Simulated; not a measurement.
# Pb2Bi2Cl2O4, r2SCAN: a self-consistent calculation at fixed positions

Program: an electronic-structure code (development build), plane waves with its own PAW datasets. The cell is strained, with displaced atoms. It was generated, and needn't be a real material.

## Input

Lengths are in Å, energies in eV and positions fractional. Keys for the starting density, mixing and convergence are left out.

```yaml
crystal:
  lattice:
    - [-5.720588, 0.049094, -0.050761]
    - [0.04864, -5.684069, 0.072495]
    - [2.916337, -0.105332, 6.269492]
  atoms:
    - { symbol: Pb, position: [0.387705, 0.753667, 0.767489] }
    - { symbol: Pb, position: [0.614925, 0.246179, 0.238366] }
    - { symbol: Bi, position: [0.091183, 0.752885, 0.18394] }
    - { symbol: Bi, position: [0.916076, 0.256044, 0.822397] }
    - { symbol: Cl, position: [0.749736, 0.751235, 0.504966] }
    - { symbol: Cl, position: [0.26011, 0.249157, 0.502757] }
    - { symbol: O, position: [0.749221, 0.998119, 0.000648] }
    - { symbol: O, position: [0.248192, 0.493079, 0.007231] }
    - { symbol: O, position: [0.239246, 0.006256, 0.99834] }
    - { symbol: O, position: [0.751897, 0.493095, 0.995374] }
kpoints:
  mp_grid: { grid: [4, 3, 3], shift: [0.5, 0.0, 0.0] }
magnetization:
  spin_polarized: false
scf:
  occupations: { method: fermi_dirac }
  lower_state_search: "off"
hamiltonian:
  pseudopotentials: { kind: paw }
  xc: r2scan
basis:
  ecutwfc: 500
```

## Result

- Free energy: -53108.6027 eV per cell, -5310.8603 eV per atom (its zero depends on the PAW datasets)
- Energy extrapolated to zero smearing: -53108.6027 eV per cell
- Valence electrons: 96
- k-points at the start of the run: 18
- Spin: not polarised

Electrons near each atom are the smooth valence density's integral over a sphere (radii in Å: Pb 1.40, Bi 1.40, Cl 1.28, O 0.95). The spheres may overlap, only waves up to 11 Å⁻¹ are summed, and the values aren't ionic charges.

| Atom | Electrons |
|---|---|
| Pb 1 | 11.78 |
| Pb 2 | 11.78 |
| Bi 3 | 12.58 |
| Bi 4 | 12.66 |
| Cl 5 | 6.20 |
| Cl 6 | 6.20 |
| O 7 | 5.62 |
| O 8 | 5.63 |
| O 9 | 5.64 |
| O 10 | 5.62 |

Long-wave Fourier components of the smooth valence density, as its integral over the cell times exp(-iG·r), in electrons:

| h k l | d, Å | Re | Im |
|---|---|---|---|
| 0 0 1 | 6.242 | 23.3 | 0.01 |
| 0 1 0 | 5.682 | 0.36 | -0.66 |
| 1 0 -1 | 5.234 | 4.80 | -0.20 |
| 1 0 0 | 5.165 | 3.31 | -0.26 |
| 0 1 1 | 4.256 | -0.92 | -1.02 |
| 0 1 -1 | 4.150 | 0.68 | -0.20 |
| 1 -1 -1 | 3.901 | 13.8 | 0.49 |
| 1 -1 0 | 3.831 | -12.9 | -0.18 |
| 1 1 0 | 3.813 | 12.3 | -0.29 |
| 1 1 -1 | 3.801 | -15.0 | 0.08 |
| 1 0 -2 | 3.393 | 8.35 | 0.27 |
| 1 0 1 | 3.337 | 7.90 | -0.16 |
| 0 0 2 | 3.121 | 0.19 | 0.52 |
| 1 -1 -2 | 2.954 | 33.3 | 1.16 |

This state isn't known to be the ground state.
